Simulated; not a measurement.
# Zr6Au2, r2SCAN with spin-orbit coupling: a self-consistent calculation at fixed positions

Program: an electronic-structure code (development build), plane waves with its own PAW datasets. The cell is a known structure type with other elements put in, at an estimated volume. It was generated, and needn't be a real material.

## Input

Lengths are in Å, energies in eV and positions fractional. Keys for the starting density, mixing and convergence are left out.

```yaml
crystal:
  lattice:
    - [5.272422, 0.0, 0.0]
    - [0.0, 5.272422, 0.0]
    - [0.0, 0.0, 5.272422]
  atoms:
    - { symbol: Zr, position: [0.25, 0.0, 0.5] }
    - { symbol: Zr, position: [0.5, 0.75, 0.0] }
    - { symbol: Zr, position: [0.75, 0.0, 0.5] }
    - { symbol: Zr, position: [0.5, 0.25, 0.0] }
    - { symbol: Zr, position: [0.0, 0.5, 0.75] }
    - { symbol: Zr, position: [0.0, 0.5, 0.25] }
    - { symbol: Au, position: [0.0, 0.0, 0.0] }
    - { symbol: Au, position: [0.5, 0.5, 0.5] }
kpoints:
  mp_grid: { grid: [4, 4, 4], shift: [0.5, 0.5, 0.5] }
magnetization:
  noncollinear: true
  spin_orbit: true
scf:
  occupations: { method: fermi_dirac }
hamiltonian:
  pseudopotentials: { kind: paw_fr }
  xc: r2scan
basis:
  ecutwfc: 500
```

## Result

- Free energy: -51419.3954 eV per cell, -6427.4244 eV per atom (its zero depends on the PAW datasets)
- Energy extrapolated to zero smearing: -51419.3075 eV per cell
- Valence electrons: 110
- k-points at the start of the run: 4
- Spin: spinor wavefunctions, with every site's spin moment under 0.01 μB

Electrons near each atom are the smooth valence density's integral over a sphere (radii in Å: Zr 1.40, Au 1.40). The spheres may overlap, only waves up to 11 Å⁻¹ are summed, and the values aren't ionic charges.

| Atom | Electrons |
|---|---|
| Zr 1 | 10.35 |
| Zr 2 | 10.35 |
| Zr 3 | 10.35 |
| Zr 4 | 10.35 |
| Zr 5 | 10.35 |
| Zr 6 | 10.35 |
| Au 7 | 18.20 |
| Au 8 | 18.20 |

Long-wave Fourier components of the smooth valence density, as its integral over the cell times exp(-iG·r), in electrons:

| h k l | d, Å | Re | Im |
|---|---|---|---|
| 0 1 1 | 3.728 | 12.6 | 0.00 |
| 0 1 -1 | 3.728 | 12.6 | 0.00 |
| 1 0 1 | 3.728 | 12.6 | 0.00 |
| 1 0 -1 | 3.728 | 12.6 | 0.00 |
| 1 1 0 | 3.728 | 12.6 | 0.00 |
| 1 -1 0 | 3.728 | 12.6 | 0.00 |
| 0 0 2 | 2.636 | 31.0 | 0.00 |
| 0 2 0 | 2.636 | 31.0 | 0.00 |
| 2 0 0 | 2.636 | 31.0 | 0.00 |
| 0 1 2 | 2.358 | 16.9 | 0.00 |
| 0 1 -2 | 2.358 | 16.9 | 0.00 |
| 0 2 1 | 2.358 | -16.9 | 0.00 |
| 0 2 -1 | 2.358 | -16.9 | 0.00 |
| 1 0 2 | 2.358 | -16.9 | 0.00 |

This state isn't known to be the ground state.
